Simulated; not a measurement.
# Ru4Gd4Pb2, r2SCAN: a self-consistent calculation at fixed positions

Program: an electronic-structure code (development build), plane waves with its own PAW datasets. The cell is a known structure type with other elements put in, then strained and with its atoms displaced. It was generated, and needn't be a real material.

## Input

Lengths are in Å, energies in eV and positions fractional. Keys for the starting density, mixing and convergence are left out.

```yaml
crystal:
  lattice:
    - [7.683814, 0.019562, -0.003059]
    - [0.019562, 7.857453, 0.008542]
    - [-0.001415, 0.003953, 3.634582]
  atoms:
    - { symbol: Ru, position: [0.375915, 0.860385, 0.006867] }
    - { symbol: Ru, position: [0.142145, 0.38948, 0.978566] }
    - { symbol: Ru, position: [0.62, 0.120711, 0.010696] }
    - { symbol: Ru, position: [0.865155, 0.618818, 0.054001] }
    - { symbol: Gd, position: [0.173056, 0.676275, 0.506759] }
    - { symbol: Gd, position: [0.330961, 0.169632, 0.466261] }
    - { symbol: Gd, position: [0.827883, 0.329411, 0.468165] }
    - { symbol: Gd, position: [0.668887, 0.829835, 0.465499] }
    - { symbol: Pb, position: [0.001857, 0.98777, 0.987337] }
    - { symbol: Pb, position: [0.507219, 0.500558, 0.000707] }
kpoints:
  mp_grid: { grid: [3, 3, 5], shift: [0.5, 0.5, 0.5] }
magnetization:
  spin_polarized: false
scf:
  occupations: { method: fermi_dirac }
  lower_state_search: standard
hamiltonian:
  pseudopotentials: { kind: paw }
  xc: r2scan
basis:
  ecutwfc: 500
```

## Result

- Free energy: -84758.5381 eV per cell, -8475.8538 eV per atom (its zero depends on the PAW datasets)
- Energy extrapolated to zero smearing: -84758.2155 eV per cell
- Valence electrons: 164
- k-points at the start of the run: 23
- Spin: not polarised

Electrons near each atom are the smooth valence density's integral over a sphere (radii in Å: Ru 1.40, Gd 1.40, Pb 1.40). The spheres may overlap, only waves up to 11 Å⁻¹ are summed, and the values aren't ionic charges.

| Atom | Electrons |
|---|---|
| Ru 1 | 15.18 |
| Ru 2 | 15.11 |
| Ru 3 | 15.16 |
| Ru 4 | 15.18 |
| Gd 5 | 16.02 |
| Gd 6 | 15.97 |
| Gd 7 | 15.96 |
| Gd 8 | 16.02 |
| Pb 9 | 12.12 |
| Pb 10 | 12.15 |

Long-wave Fourier components of the smooth valence density, as its integral over the cell times exp(-iG·r), in electrons:

| h k l | d, Å | Re | Im |
|---|---|---|---|
| 0 1 0 | 7.857 | -1.42 | 3.10 |
| 1 0 0 | 7.684 | -2.86 | -0.34 |
| 1 1 0 | 5.508 | -17.0 | 1.14 |
| 1 -1 0 | 5.480 | -18.2 | -0.66 |
| 0 2 0 | 3.929 | -7.84 | 1.51 |
| 2 0 0 | 3.842 | -11.9 | -0.80 |
| 0 0 1 | 3.635 | 14.5 | -9.97 |
| 1 2 0 | 3.505 | -0.17 | 3.32 |
| 1 -2 0 | 3.491 | 5.43 | 0.28 |
| 2 1 0 | 3.458 | 8.28 | 0.23 |
| 2 -1 0 | 3.445 | -1.04 | -1.10 |
| 0 1 1 | 3.301 | -0.58 | 1.10 |
| 0 1 -1 | 3.296 | -2.05 | 1.28 |
| 1 0 -1 | 3.287 | -8.13 | -2.01 |

This state isn't known to be the ground state.
